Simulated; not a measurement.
# Co8Sb8, r2SCAN: a self-consistent calculation at fixed positions

Program: an electronic-structure code (development build), plane waves with its own PAW datasets. The cell is a known structure type with other elements put in, at an estimated volume. It was generated, and needn't be a real material.

## Input

Lengths are in Å, energies in eV and positions fractional. Keys for the starting density, mixing and convergence are left out.

```yaml
crystal:
  lattice:
    - [5.998738, 0.0, 0.0]
    - [0.0, 7.468033, 0.0]
    - [0.0, 0.0, 7.828845]
  atoms:
    - { symbol: Co, position: [0.4539, 0.1115, 0.8673] }
    - { symbol: Co, position: [0.0461, 0.8885, 0.3673] }
    - { symbol: Co, position: [0.9539, 0.3885, 0.1327] }
    - { symbol: Co, position: [0.5461, 0.6115, 0.6327] }
    - { symbol: Co, position: [0.5461, 0.8885, 0.1327] }
    - { symbol: Co, position: [0.9539, 0.1115, 0.6327] }
    - { symbol: Co, position: [0.0461, 0.6115, 0.8673] }
    - { symbol: Co, position: [0.4539, 0.3885, 0.3673] }
    - { symbol: Sb, position: [0.142, 0.0841, 0.1083] }
    - { symbol: Sb, position: [0.358, 0.9159, 0.6083] }
    - { symbol: Sb, position: [0.642, 0.4159, 0.8917] }
    - { symbol: Sb, position: [0.858, 0.5841, 0.3917] }
    - { symbol: Sb, position: [0.858, 0.9159, 0.8917] }
    - { symbol: Sb, position: [0.642, 0.0841, 0.3917] }
    - { symbol: Sb, position: [0.358, 0.5841, 0.1083] }
    - { symbol: Sb, position: [0.142, 0.4159, 0.6083] }
kpoints:
  mp_grid: { grid: [3, 3, 3], shift: [0.5, 0.5, 0.5] }
magnetization:
  spin_polarized: false
scf:
  occupations: { method: fermi_dirac }
  lower_state_search: "off"
hamiltonian:
  pseudopotentials: { kind: paw }
  xc: r2scan
basis:
  ecutwfc: 500
```

## Result

- Free energy: -93032.7097 eV per cell, -5814.5444 eV per atom (its zero depends on the PAW datasets)
- Energy extrapolated to zero smearing: -93032.2471 eV per cell
- Valence electrons: 256
- k-points at the start of the run: 8
- Spin: not polarised

Electrons near each atom are the smooth valence density's integral over a sphere (radii in Å: Co 1.39, Sb 1.40). The spheres may overlap, only waves up to 11 Å⁻¹ are summed, and the values aren't ionic charges.

| Atom | Electrons |
|---|---|
| Co 1 | 16.43 |
| Co 2 | 16.43 |
| Co 3 | 16.43 |
| Co 4 | 16.43 |
| Co 5 | 16.43 |
| Co 6 | 16.43 |
| Co 7 | 16.43 |
| Co 8 | 16.43 |
| Sb 9 | 13.20 |
| Sb 10 | 13.20 |
| Sb 11 | 13.20 |
| Sb 12 | 13.20 |
| Sb 13 | 13.20 |
| Sb 14 | 13.20 |
| Sb 15 | 13.20 |
| Sb 16 | 13.20 |

Long-wave Fourier components of the smooth valence density, as the integral over the cell of the density times exp(-iG·r), in electrons:

| h k l | d, Å | Re | Im |
|---|---|---|---|
| 1 1 1 | 4.015 | -19.6 | 0.00 |
| 1 1 -1 | 4.015 | -19.6 | 0.00 |
| 1 -1 1 | 4.015 | -19.6 | 0.00 |
| 1 -1 -1 | 4.015 | -19.6 | 0.00 |
| 0 0 2 | 3.914 | 7.10 | 0.00 |
| 0 2 0 | 3.734 | 59.6 | 0.00 |
| 0 2 1 | 3.370 | 35.3 | 0.00 |
| 0 2 -1 | 3.370 | -35.3 | 0.00 |
| 1 0 2 | 3.278 | -27.9 | 0.00 |
| 1 0 -2 | 3.278 | 27.9 | 0.00 |
| 1 1 2 | 3.002 | -84.0 | 0.00 |
| 1 1 -2 | 3.002 | 84.0 | 0.00 |
| 1 -1 2 | 3.002 | 84.0 | 0.00 |
| 1 -1 -2 | 3.002 | -84.0 | 0.00 |

This state isn't known to be the ground state. Spin polarisation was switched off, and a magnetic state may lie much lower.
